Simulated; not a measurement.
# S8Ga4Ag4, PBE: a self-consistent calculation at fixed positions

Program: an electronic-structure code (development build), plane waves with its own PAW datasets. The cell is strained, with displaced atoms. It was generated, and needn't be a real material.

## Input

Lengths are in Å, energies in eV and positions fractional. Keys for the starting density, mixing and convergence are left out.

```yaml
crystal:
  lattice:
    - [0.357471, 3.958598, 4.836561]
    - [3.789115, -3.878735, 0.112517]
    - [7.578233, 4.157105, -4.654384]
  atoms:
    - { symbol: S, position: [0.116903, 0.678522, 0.887134] }
    - { symbol: S, position: [0.609672, 0.677412, 0.38504] }
    - { symbol: S, position: [0.20263, 0.003095, 0.469294] }
    - { symbol: S, position: [0.695186, 0.996299, 0.974471] }
    - { symbol: Ga, position: [0.314259, 0.378957, 0.299171] }
    - { symbol: Ga, position: [0.816373, 0.367966, 0.804676] }
    - { symbol: Ga, position: [0.441453, 0.611315, 0.931493] }
    - { symbol: Ga, position: [0.940812, 0.618122, 0.431353] }
    - { symbol: S, position: [0.39798, 0.270927, 0.111287] }
    - { symbol: S, position: [0.896686, 0.273643, 0.61002] }
    - { symbol: S, position: [0.023259, 0.51032, 0.246726] }
    - { symbol: S, position: [0.532828, 0.513458, 0.746142] }
    - { symbol: Ag, position: [0.042097, 0.90035, 0.049415] }
    - { symbol: Ag, position: [0.543126, 0.899708, 0.54955] }
    - { symbol: Ag, position: [0.196373, 0.093607, 0.703942] }
    - { symbol: Ag, position: [0.70013, 0.095435, 0.203308] }
kpoints:
  mp_grid: { grid: [3, 4, 2], shift: [0.5, 0.0, 0.0] }
magnetization:
  spin_polarized: false
scf:
  occupations: { method: fermi_dirac }
  lower_state_search: "off"
hamiltonian:
  pseudopotentials: { kind: paw }
  xc: pbe
basis:
  ecutwfc: 420
```

## Result

- Free energy: -52716.5011 eV per cell, -3294.7813 eV per atom (its zero depends on the PAW datasets)
- Energy extrapolated to zero smearing: -52716.5011 eV per cell
- Valence electrons: 176
- k-points at the start of the run: 14
- Spin: not polarised

Electrons near each atom are the smooth valence density's integral over a sphere (radii in Å: S 1.32, Ga 1.40, Ag 1.40). The spheres may overlap, only waves up to 11 Å⁻¹ are summed, and the values aren't ionic charges.

| Atom | Electrons |
|---|---|
| S 1 | 5.63 |
| S 2 | 5.64 |
| S 3 | 5.62 |
| S 4 | 5.64 |
| Ga 5 | 12.65 |
| Ga 6 | 12.61 |
| Ga 7 | 12.73 |
| Ga 8 | 12.69 |
| S 9 | 5.59 |
| S 10 | 5.58 |
| S 11 | 5.61 |
| S 12 | 5.59 |
| Ag 13 | 18.24 |
| Ag 14 | 18.25 |
| Ag 15 | 18.19 |
| Ag 16 | 18.24 |

Long-wave Fourier components of the smooth valence density, as the integral over the cell of the density times exp(-iG·r), in electrons:

| h k l | d, Å | Re | Im |
|---|---|---|---|
| 0 0 1 | 9.554 | 0.51 | -0.38 |
| 1 0 0 | 5.743 | 0.20 | 0.29 |
| 1 0 1 | 5.011 | 16.1 | -0.53 |
| 0 1 0 | 4.853 | 15.7 | -0.41 |
| 1 0 -1 | 4.838 | -0.33 | -0.14 |
| 0 1 1 | 4.780 | 0.08 | -0.18 |
| 0 0 2 | 4.777 | -1.60 | -3.65 |
| 1 -1 0 | 4.743 | 0.21 | 0.75 |
| 1 -1 -1 | 4.603 | 2.18 | -4.27 |
| 0 1 -1 | 3.982 | -0.48 | -1.02 |
| 1 -1 1 | 3.965 | 17.3 | -0.09 |
| 0 1 2 | 3.864 | -0.10 | 0.33 |
| 1 0 2 | 3.746 | -0.25 | 0.35 |
| 1 -1 -2 | 3.731 | -0.19 | -0.30 |

This state isn't known to be the ground state.
